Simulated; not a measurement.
# YbC2, r2SCAN with spin-orbit coupling: a self-consistent calculation at fixed positions

Program: an electronic-structure code (development build), plane waves with its own PAW datasets. The cell is a known structure type with other elements put in, then strained and with its atoms displaced. It was generated, and needn't be a real material.

## Input

Lengths are in Å, energies in eV and positions fractional. Keys for the starting density, mixing and convergence are left out.

```yaml
crystal:
  lattice:
    - [-0.005961, 3.630394, 0.027827]
    - [3.578957, -0.005961, -0.014218]
    - [1.798462, 1.788802, -3.01306]
  atoms:
    - { symbol: Yb, position: [0.003212, 0.984599, 0.02276], spin: 1, spin_axis: [0.45662, 0.45417, -0.765] }
    - { symbol: C, position: [0.396517, 0.376797, 0.221347] }
    - { symbol: C, position: [0.611977, 0.62151, 0.770572] }
kpoints:
  mp_grid: { grid: [6, 6, 6], shift: [0.5, 0.5, 0.5] }
magnetization:
  noncollinear: true
  spin_orbit: true
scf:
  occupations: { method: fermi_dirac }
hamiltonian:
  pseudopotentials: { kind: paw_fr }
  xc: r2scan
basis:
  ecutwfc: 500
```

## Result

- Free energy: -14285.9049 eV per cell, -4761.9683 eV per atom (its zero depends on the PAW datasets)
- Energy extrapolated to zero smearing: -14285.8442 eV per cell
- Valence electrons: 32
- k-points at the start of the run: 216
- Spin: spinor wavefunctions
- Total spin moment of the cell: about (0.0, 0.0, -0.1) μB

Electrons near each atom are the smooth valence density's integral over a sphere (radii in Å: Yb 1.40, C 1.06). The spheres may overlap, only waves up to 11 Å⁻¹ are summed, and the values aren't ionic charges. The spin moments are the program's own, under a smooth weight round each atom that overlaps its neighbours', so an atom can show some of a neighbour's spin and they needn't add up to the total.

| Atom | Electrons | Spin moment (x, y, z), μB |
|---|---|---|
| Yb 1 | 22.14 | 0.03, 0.03, -0.06 |
| C 2 | 4.11 | 0.00, 0.00, 0.00 |
| C 3 | 4.13 | 0.00, 0.00, 0.00 |

Long-wave Fourier components of the smooth valence density, as its integral over the cell times exp(-iG·r), in electrons:

| h k l | d, Å | Re | Im |
|---|---|---|---|
| 1 0 0 | 3.133 | 13.0 | -0.24 |
| 1 0 1 | 3.090 | 12.9 | -2.72 |
| 0 1 1 | 3.090 | 12.8 | -0.90 |
| 0 1 0 | 3.068 | 13.1 | 1.59 |
| 0 0 1 | 3.019 | 16.8 | -2.33 |
| 1 -1 0 | 2.553 | 18.6 | -1.85 |
| 1 1 1 | 2.545 | 18.6 | -0.96 |
| 1 -1 -1 | 1.965 | 12.1 | 0.26 |
| 1 1 0 | 1.951 | 11.7 | 0.86 |
| 1 1 2 | 1.941 | 11.6 | -2.36 |
| 1 -1 1 | 1.934 | 11.1 | -2.93 |
| 2 0 1 | 1.815 | 12.3 | -1.98 |
| 0 2 1 | 1.789 | 12.2 | 0.59 |
| 1 0 -1 | 1.772 | 10.9 | 1.19 |

This state isn't known to be the ground state.
